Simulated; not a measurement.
# Al2Ag2Te4, PBE: a self-consistent calculation at fixed positions

Program: an electronic-structure code (development build), plane waves with its own PAW datasets. The cell matches entry 1509169 of the Crystallography Open Database, at 1.010 times its volume per atom.

## Input

Lengths are in Å, energies in eV and positions fractional. Keys for the starting density, mixing and convergence are left out.

```yaml
crystal:
  lattice:
    - [0.0, 6.315915, 0.0]
    - [6.315915, 0.0, 0.0]
    - [3.157957, 3.157957, -5.93371]
  atoms:
    - { symbol: Al, position: [0.5, 0.5, 0.0] }
    - { symbol: Al, position: [0.25, 0.75, 0.5] }
    - { symbol: Ag, position: [0.0, 0.0, 0.0] }
    - { symbol: Ag, position: [0.75, 0.25, 0.5] }
    - { symbol: Te, position: [0.375, 0.385, 0.75] }
    - { symbol: Te, position: [0.615, 0.125, 0.25] }
    - { symbol: Te, position: [0.875, 0.865, 0.75] }
    - { symbol: Te, position: [0.135, 0.625, 0.25] }
kpoints:
  mp_grid: { grid: [3, 3, 3], shift: [0.0, 0.0, 0.0] }
magnetization:
  spin_polarized: false
scf:
  occupations: { method: fermi_dirac }
  lower_state_search: "off"
hamiltonian:
  pseudopotentials: { kind: paw }
  xc: pbe
basis:
  ecutwfc: 420
```

## Result

- Free energy: -44178.6064 eV per cell, -5522.3258 eV per atom (its zero depends on the PAW datasets)
- Energy extrapolated to zero smearing: -44178.6061 eV per cell
- Valence electrons: 108
- k-points at the start of the run: 6
- Spin: not polarised

Electrons near each atom are the smooth valence density's integral over a sphere (radii in Å: Al 1.40, Ag 1.40, Te 1.40). The spheres may overlap, only waves up to 11 Å⁻¹ are summed, and the values aren't ionic charges.

| Atom | Electrons |
|---|---|
| Al 1 | 2.05 |
| Al 2 | 2.05 |
| Ag 3 | 18.14 |
| Ag 4 | 18.14 |
| Te 5 | 14.23 |
| Te 6 | 14.23 |
| Te 7 | 14.23 |
| Te 8 | 14.23 |

Long-wave Fourier components of the smooth valence density, as its integral over the cell times exp(-iG·r), in electrons:

| h k l | d, Å | Re | Im |
|---|---|---|---|
| 0 1 0 | 5.575 | 13.7 | -13.7 |
| 1 0 0 | 5.575 | 13.7 | 13.7 |
| 0 1 1 | 5.575 | 13.7 | 13.7 |
| 1 0 1 | 5.575 | 13.7 | -13.7 |
| 1 1 0 | 3.568 | 29.8 | 43.0 |
| 1 1 2 | 3.568 | 29.8 | -43.0 |
| 1 -1 1 | 3.568 | 29.8 | 43.0 |
| 1 -1 -1 | 3.568 | 29.8 | -43.0 |
| 0 1 2 | 3.353 | 13.9 | -13.9 |
| 0 1 -1 | 3.353 | 13.9 | 13.9 |
| 1 0 2 | 3.353 | 13.9 | 13.9 |
| 1 0 -1 | 3.353 | 13.9 | -13.9 |
| 0 2 1 | 3.158 | -11.8 | 0.00 |
| 2 0 1 | 3.158 | -11.8 | 0.00 |

This state isn't known to be the ground state.
